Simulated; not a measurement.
# Si2Os2Ho, a composed functional +U: a self-consistent calculation at fixed positions

Program: an electronic-structure code (development build), plane waves with its own PAW datasets. The cell is strained, with displaced atoms. It was generated, and needn't be a real material.

## Input

Lengths are in Å, energies in eV and positions fractional. Keys for the starting density, mixing and convergence are left out.

```yaml
crystal:
  lattice:
    - [-0.016072, 4.087858, 0.041854]
    - [4.111092, -0.016072, -0.000455]
    - [2.048043, 1.986847, -4.821525]
  atoms:
    - { symbol: Si, position: [0.429224, 0.352309, 0.23247] }
    - { symbol: Si, position: [0.645297, 0.603406, 0.777687] }
    - { symbol: Os, position: [0.738457, 0.242374, 0.47575] }
    - { symbol: Os, position: [0.240574, 0.795616, 0.488022] }
    - { symbol: Ho, position: [0.948136, 0.028151, 0.981378] }
kpoints:
  mp_grid: { grid: [5, 5, 4], shift: [0.0, 0.0, 0.0] }
magnetization:
  spin_polarized: false
scf:
  occupations: { method: fermi_dirac }
hamiltonian:
  pseudopotentials: { kind: paw }
  xc:
    exchange: { pbe: { weight: 1.0, kappa: 1.183, mu: 0.1815 } }
    correlation: pbesol
  hubbard:
    projectors: all-electron-ortho-atomic
    sites: [{ species: Ho, l: f, u: 3.85, j: 0.77 }]
basis:
  ecutwfc: 420
```

## Result

- Free energy: -35247.5948 eV per cell, -7049.5190 eV per atom (its zero depends on the PAW datasets)
- Energy extrapolated to zero smearing: -35247.4906 eV per cell
- Valence electrons: 61
- k-points at the start of the run: 51
- Spin: not polarised

Electrons near each atom are the smooth valence density's integral over a sphere (radii in Å: Si 1.40, Os 1.40, Ho 1.40). The spheres may overlap, only waves up to 11 Å⁻¹ are summed, and the values aren't ionic charges.

| Atom | Electrons |
|---|---|
| Si 1 | 4.79 |
| Si 2 | 4.05 |
| Os 3 | 15.21 |
| Os 4 | 15.19 |
| Ho 5 | 19.06 |

Eigenvalues of the Hubbard occupation matrices (for one spin):

- Ho 5 4f: 0.07 0.26 0.97 0.98 1.00 1.00 1.00

Long-wave Fourier components of the smooth valence density, as its integral over the cell times exp(-iG·r), in electrons:

| h k l | d, Å | Re | Im |
|---|---|---|---|
| 0 0 1 | 4.841 | -7.48 | -0.94 |
| 1 0 0 | 3.793 | 11.8 | 5.68 |
| 0 1 1 | 3.784 | 8.03 | -1.23 |
| 0 1 0 | 3.784 | 16.5 | -3.58 |
| 1 0 1 | 3.738 | 12.5 | 7.57 |
| 1 -1 0 | 2.910 | -3.66 | 2.32 |
| 1 1 1 | 2.887 | -2.36 | 2.16 |
| 1 0 -1 | 2.558 | 11.9 | 2.35 |
| 0 1 2 | 2.539 | 16.1 | 1.13 |
| 0 1 -1 | 2.539 | 10.3 | -2.85 |
| 1 -1 -1 | 2.510 | 25.6 | 5.43 |
| 1 0 2 | 2.508 | 9.41 | 5.66 |
| 1 1 0 | 2.495 | 26.0 | 1.00 |
| 1 -1 1 | 2.478 | 23.1 | 11.0 |

This state isn't known to be the ground state.
